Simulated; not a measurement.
# Mn2Sb2S4Br2, r2SCAN: a self-consistent calculation at fixed positions

Program: an electronic-structure code (development build), plane waves with its own PAW datasets. The cell is strained, with displaced atoms. It was generated, and needn't be a real material.

## Input

Lengths are in Å, energies in eV and positions fractional. Keys for the starting density, mixing and convergence are left out.

```yaml
crystal:
  lattice:
    - [0.01208, 4.035249, -0.027108]
    - [6.425869, -1.997754, 0.062435]
    - [0.0959, 0.067987, -9.56824]
  atoms:
    - { symbol: Mn, position: [0.027965, 0.995631, 0.498756] }
    - { symbol: Sb, position: [0.280789, 0.576459, 0.820439] }
    - { symbol: Sb, position: [0.747972, 0.434823, 0.191528] }
    - { symbol: S, position: [0.933392, 0.84401, 0.750565] }
    - { symbol: S, position: [0.046837, 0.151361, 0.23694] }
    - { symbol: Br, position: [0.363872, 0.711609, 0.435241] }
    - { symbol: Br, position: [0.659874, 0.279132, 0.589198] }
    - { symbol: S, position: [0.346837, 0.719952, 0.05028] }
    - { symbol: S, position: [0.632772, 0.292376, 0.961529] }
    - { symbol: Mn, position: [0.017694, 0.008159, 0.995805] }
kpoints:
  mp_grid: { grid: [5, 3, 2], shift: [0.0, 0.0, 0.5] }
magnetization:
  spin_polarized: false
scf:
  occupations: { method: fermi_dirac }
  lower_state_search: "off"
hamiltonian:
  pseudopotentials: { kind: paw }
  xc: r2scan
basis:
  ecutwfc: 500
```

## Result

- Free energy: -30014.6855 eV per cell, -3001.4685 eV per atom (its zero depends on the PAW datasets)
- Energy extrapolated to zero smearing: -30014.4532 eV per cell
- Valence electrons: 98
- k-points at the start of the run: 15
- Spin: not polarised

Electrons near each atom are the smooth valence density's integral over a sphere (radii in Å: Mn 1.40, Sb 1.40, S 1.32, Br 1.40). The spheres may overlap, only waves up to 11 Å⁻¹ are summed, and the values aren't ionic charges.

| Atom | Electrons |
|---|---|
| Mn 1 | 13.79 |
| Sb 2 | 12.88 |
| Sb 3 | 12.89 |
| S 4 | 5.22 |
| S 5 | 5.23 |
| Br 6 | 6.04 |
| Br 7 | 6.03 |
| S 8 | 5.32 |
| S 9 | 5.33 |
| Mn 10 | 13.94 |

Long-wave Fourier components of the smooth valence density, as its integral over the cell times exp(-iG·r), in electrons:

| h k l | d, Å | Re | Im |
|---|---|---|---|
| 0 0 1 | 9.568 | 10.7 | 0.36 |
| 0 1 0 | 6.432 | 4.89 | 0.57 |
| 0 1 1 | 5.344 | -18.1 | -0.23 |
| 0 1 -1 | 5.332 | 1.46 | -1.76 |
| 0 0 2 | 4.784 | 13.6 | -0.05 |
| 1 0 0 | 3.857 | 18.4 | -2.67 |
| 1 -1 0 | 3.843 | 12.3 | -2.33 |
| 0 1 2 | 3.843 | 19.9 | 0.04 |
| 0 1 -2 | 3.834 | 39.5 | 0.77 |
| 1 0 1 | 3.594 | 11.1 | -1.84 |
| 1 -1 1 | 3.582 | -11.1 | 2.55 |
| 1 0 -1 | 3.560 | -12.0 | 1.27 |
| 1 -1 -1 | 3.551 | 7.65 | 0.31 |
| 0 2 0 | 3.216 | 19.9 | -1.34 |

This state isn't known to be the ground state.
